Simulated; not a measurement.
# I4O4Br4Se4CrNb2, r2SCAN +U: a self-consistent calculation at fixed positions

Program: an electronic-structure code (development build), plane waves with its own PAW datasets. The cell is a stack of two films. It was generated, and needn't be a real material.

## Input

Lengths are in Å, energies in eV and positions fractional. Keys for the starting density, mixing and convergence are left out.

```yaml
crystal:
  lattice:
    - [3.802771, 0.053752, 0.058394]
    - [-0.106569, -7.689422, -0.008571]
    - [0.224375, 0.016611, 15.216081]
  atoms:
    - { symbol: I, position: [0.115775, 0.421851, 0.23356] }
    - { symbol: I, position: [0.120625, 0.423178, 0.546515] }
    - { symbol: I, position: [0.617719, 0.206936, 0.076467] }
    - { symbol: I, position: [0.624132, 0.198412, 0.387411] }
    - { symbol: O, position: [0.113601, 0.277958, 0.077495] }
    - { symbol: O, position: [0.146503, 0.290912, 0.387597] }
    - { symbol: O, position: [0.626684, 0.329657, 0.233395] }
    - { symbol: O, position: [0.623062, 0.325539, 0.54135] }
    - { symbol: Br, position: [0.119782, 0.652907, 0.078463] }
    - { symbol: Br, position: [0.125531, 0.651148, 0.390455] }
    - { symbol: Br, position: [0.628699, 0.973267, 0.23172] }
    - { symbol: Br, position: [0.616842, 0.969293, 0.54462] }
    - { symbol: Se, position: [0.590685, 0.802986, 0.773833] }
    - { symbol: Se, position: [0.097521, 0.650337, 0.922693] }
    - { symbol: Cr, position: [0.088379, 0.958944, 0.68667] }
    - { symbol: Se, position: [0.577398, 0.14666, 0.946555] }
    - { symbol: Se, position: [0.081742, 0.310527, 0.746618] }
    - { symbol: Nb, position: [0.069274, 0.042862, 0.853515] }
    - { symbol: Nb, position: [0.581449, 0.412827, 0.843549] }
kpoints:
  mp_grid: { grid: [5, 3, 2], shift: [0.0, 0.0, 0.5] }
magnetization:
  spin_polarized: false
scf:
  occupations: { method: fermi_dirac }
  lower_state_search: "off"
hamiltonian:
  pseudopotentials: { kind: paw }
  xc: r2scan
  hubbard:
    projectors: all-electron-ortho-atomic
    sites: [{ species: Nb, l: d, u_eff: 1.13 }]
basis:
  ecutwfc: 500
```

## Result

- Free energy: -77958.0735 eV per cell, -4103.0565 eV per atom (its zero depends on the PAW datasets)
- Energy extrapolated to zero smearing: -77957.8197 eV per cell
- Valence electrons: 224
- k-points at the start of the run: 15
- Spin: not polarised

Electrons near each atom are the smooth valence density's integral over a sphere (radii in Å: I 1.40, O 0.95, Br 1.40, Se 1.40, Cr 1.40, Nb 1.40). The spheres may overlap, only waves up to 11 Å⁻¹ are summed, and the values aren't ionic charges.

| Atom | Electrons |
|---|---|
| I 1 | 15.16 |
| I 2 | 15.14 |
| I 3 | 15.81 |
| I 4 | 15.13 |
| O 5 | 5.79 |
| O 6 | 5.69 |
| O 7 | 5.71 |
| O 8 | 5.65 |
| Br 9 | 6.07 |
| Br 10 | 5.99 |
| Br 11 | 6.03 |
| Br 12 | 6.04 |
| Se 13 | 15.04 |
| Se 14 | 15.01 |
| Cr 15 | 12.95 |
| Se 16 | 16.02 |
| Se 17 | 15.23 |
| Nb 18 | 11.33 |
| Nb 19 | 11.20 |

Eigenvalues of the Hubbard occupation matrices (for one spin):

- Nb 18 4d: 0.31 0.34 0.40 0.51 0.58
- Nb 19 4d: 0.31 0.36 0.37 0.51 0.54

Long-wave Fourier components of the smooth valence density, as its integral over the cell times exp(-iG·r), in electrons:

| h k l | d, Å | Re | Im |
|---|---|---|---|
| 0 0 1 | 15.211 | 18.5 | 23.4 |
| 0 1 0 | 7.687 | -7.53 | -58.0 |
| 0 0 2 | 7.605 | -9.51 | 21.9 |
| 0 1 -1 | 6.865 | 28.7 | -15.0 |
| 0 1 1 | 6.856 | -15.6 | 20.1 |
| 0 1 -2 | 5.411 | -1.05 | -10.8 |
| 0 1 2 | 5.402 | -6.28 | -9.64 |
| 0 0 3 | 5.070 | -12.7 | -3.35 |
| 0 1 -3 | 4.236 | 27.1 | 17.2 |
| 0 1 3 | 4.229 | 11.2 | -17.9 |
| 0 2 0 | 3.844 | -21.7 | 15.1 |
| 0 0 4 | 3.803 | 8.34 | -5.16 |
| 1 0 0 | 3.800 | 8.81 | -5.59 |
| 0 2 -1 | 3.728 | -1.74 | -42.1 |

This state isn't known to be the ground state.
